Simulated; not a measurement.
# Sc2P4Au2, r2SCAN: a self-consistent calculation at fixed positions

Program: an electronic-structure code (development build), plane waves with its own PAW datasets. The cell is a known structure type with other elements put in, at an estimated volume. It was generated, and needn't be a real material.

## Input

Lengths are in Å, energies in eV and positions fractional. Keys for the starting density, mixing and convergence are left out.

```yaml
crystal:
  lattice:
    - [0.0, 3.762549, 0.0]
    - [3.762549, 0.0, 0.0]
    - [1.881275, 1.881275, -9.522024]
  atoms:
    - { symbol: Sc, position: [0.117, 0.117, 0.766] }
    - { symbol: Sc, position: [0.883, 0.883, 0.234] }
    - { symbol: P, position: [0.342, 0.342, 0.316] }
    - { symbol: P, position: [0.658, 0.658, 0.684] }
    - { symbol: Au, position: [0.75, 0.25, 0.5] }
    - { symbol: Au, position: [0.25, 0.75, 0.5] }
    - { symbol: P, position: [0.5, 0.0, 0.0] }
    - { symbol: P, position: [0.0, 0.5, 0.0] }
kpoints:
  mp_grid: { grid: [5, 5, 2], shift: [0.5, 0.5, 0.0] }
magnetization:
  spin_polarized: false
scf:
  occupations: { method: fermi_dirac, width: 0.0234 }
  lower_state_search: "off"
hamiltonian:
  pseudopotentials: { kind: paw }
  xc: r2scan
basis:
  ecutwfc: 500
```

## Result

- Free energy: -33649.1458 eV per cell, -4206.1432 eV per atom (its zero depends on the PAW datasets)
- Energy extrapolated to zero smearing: -33649.1430 eV per cell
- Valence electrons: 80
- k-points at the start of the run: 18
- Spin: not polarised

Electrons near each atom are the smooth valence density's integral over a sphere (radii in Å: Sc 1.40, P 1.39, Au 1.40). The spheres may overlap, only waves up to 11 Å⁻¹ are summed, and the values aren't ionic charges.

| Atom | Electrons |
|---|---|
| Sc 1 | 9.48 |
| Sc 2 | 9.48 |
| P 3 | 4.76 |
| P 4 | 4.76 |
| Au 5 | 18.27 |
| Au 6 | 18.27 |
| P 7 | 4.37 |
| P 8 | 4.37 |

Long-wave Fourier components of the smooth valence density, as its integral over the cell times exp(-iG·r), in electrons:

| h k l | d, Å | Re | Im |
|---|---|---|---|
| 0 0 1 | 9.522 | -28.6 | 0.00 |
| 0 0 2 | 4.761 | 16.4 | 0.00 |
| 0 1 0 | 3.691 | 8.00 | 0.00 |
| 0 1 1 | 3.691 | 8.01 | 0.00 |
| 1 0 0 | 3.691 | 8.00 | 0.00 |
| 1 0 1 | 3.691 | 8.01 | 0.00 |
| 1 0 -1 | 3.237 | -3.80 | 0.00 |
| 0 1 2 | 3.237 | -3.80 | 0.00 |
| 0 1 -1 | 3.237 | -3.80 | 0.00 |
| 1 0 2 | 3.237 | -3.80 | 0.00 |
| 0 0 3 | 3.174 | -20.9 | 0.00 |
| 0 1 3 | 2.677 | -10.3 | 0.00 |
| 0 1 -2 | 2.677 | -10.3 | 0.00 |
| 1 0 3 | 2.677 | -10.3 | 0.00 |

This state isn't known to be the ground state.
